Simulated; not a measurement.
# Ni2Si6Y2, PBE: a self-consistent calculation at fixed positions

Program: an electronic-structure code (development build), plane waves with its own PAW datasets. The cell is disordered. It was generated, and needn't be a real material.

## Input

Lengths are in Å, energies in eV and positions fractional. Keys for the starting density, mixing and convergence are left out.

```yaml
crystal:
  lattice:
    - [5.347224, 0.432556, -1.133221]
    - [0.158427, 6.868105, 0.669622]
    - [1.298809, 0.045846, 4.816887]
  atoms:
    - { symbol: Ni, position: [0.503341, 0.794616, 0.348049] }
    - { symbol: Si, position: [0.016467, 0.11333, 0.326925] }
    - { symbol: "Y", position: [0.465605, 0.37007, 0.496157] }
    - { symbol: Si, position: [0.272516, 0.501605, 0.995936] }
    - { symbol: Si, position: [0.7587, 0.108056, 0.858212] }
    - { symbol: Ni, position: [0.942303, 0.71955, 0.180467] }
    - { symbol: Si, position: [0.835083, 0.393136, 0.065604] }
    - { symbol: "Y", position: [0.269491, 0.976149, 0.851128] }
    - { symbol: Si, position: [0.04002, 0.662302, 0.652275] }
    - { symbol: Si, position: [0.626327, 0.657282, 0.805643] }
kpoints:
  mp_grid: { grid: [4, 3, 4], shift: [0.5, 0.5, 0.5] }
magnetization:
  spin_polarized: false
scf:
  occupations: { method: fermi_dirac }
  lower_state_search: "off"
hamiltonian:
  pseudopotentials: { kind: paw }
  xc: pbe
basis:
  ecutwfc: 420
```

## Result

- Free energy: -23190.3414 eV per cell, -2319.0341 eV per atom (its zero depends on the PAW datasets)
- Energy extrapolated to zero smearing: -23190.2279 eV per cell
- Valence electrons: 82
- k-points at the start of the run: 24
- Spin: not polarised

Electrons near each atom are the smooth valence density's integral over a sphere (radii in Å: Ni 1.38, Si 1.40, Y 1.40). The spheres may overlap, only waves up to 11 Å⁻¹ are summed, and the values aren't ionic charges.

| Atom | Electrons |
|---|---|
| Ni 1 | 17.34 |
| Si 2 | 3.12 |
| Y 3 | 8.98 |
| Si 4 | 3.57 |
| Si 5 | 3.21 |
| Ni 6 | 17.59 |
| Si 7 | 3.57 |
| Y 8 | 9.02 |
| Si 9 | 3.44 |
| Si 10 | 3.61 |

Long-wave Fourier components of the smooth valence density, as its integral over the cell times exp(-iG·r), in electrons:

| h k l | d, Å | Re | Im |
|---|---|---|---|
| 0 1 0 | 6.842 | 0.13 | 27.0 |
| 1 0 0 | 5.459 | -5.76 | -0.65 |
| 0 0 1 | 4.954 | -1.06 | -18.2 |
| 1 1 0 | 4.433 | -6.24 | -2.73 |
| 0 1 1 | 4.229 | 23.4 | 5.42 |
| 1 -1 0 | 4.119 | 1.93 | -7.96 |
| 0 1 -1 | 3.827 | -18.7 | -1.66 |
| 1 0 1 | 3.757 | 27.4 | -1.51 |
| 1 0 -1 | 3.586 | 10.1 | 3.41 |
| 1 1 1 | 3.493 | -0.38 | 14.1 |
| 0 2 0 | 3.421 | -19.1 | 5.94 |
| 1 -1 -1 | 3.211 | -6.27 | -10.9 |
| 1 1 -1 | 3.143 | -5.37 | -4.68 |
| 1 -1 1 | 3.124 | -0.39 | -13.1 |

This state isn't known to be the ground state.
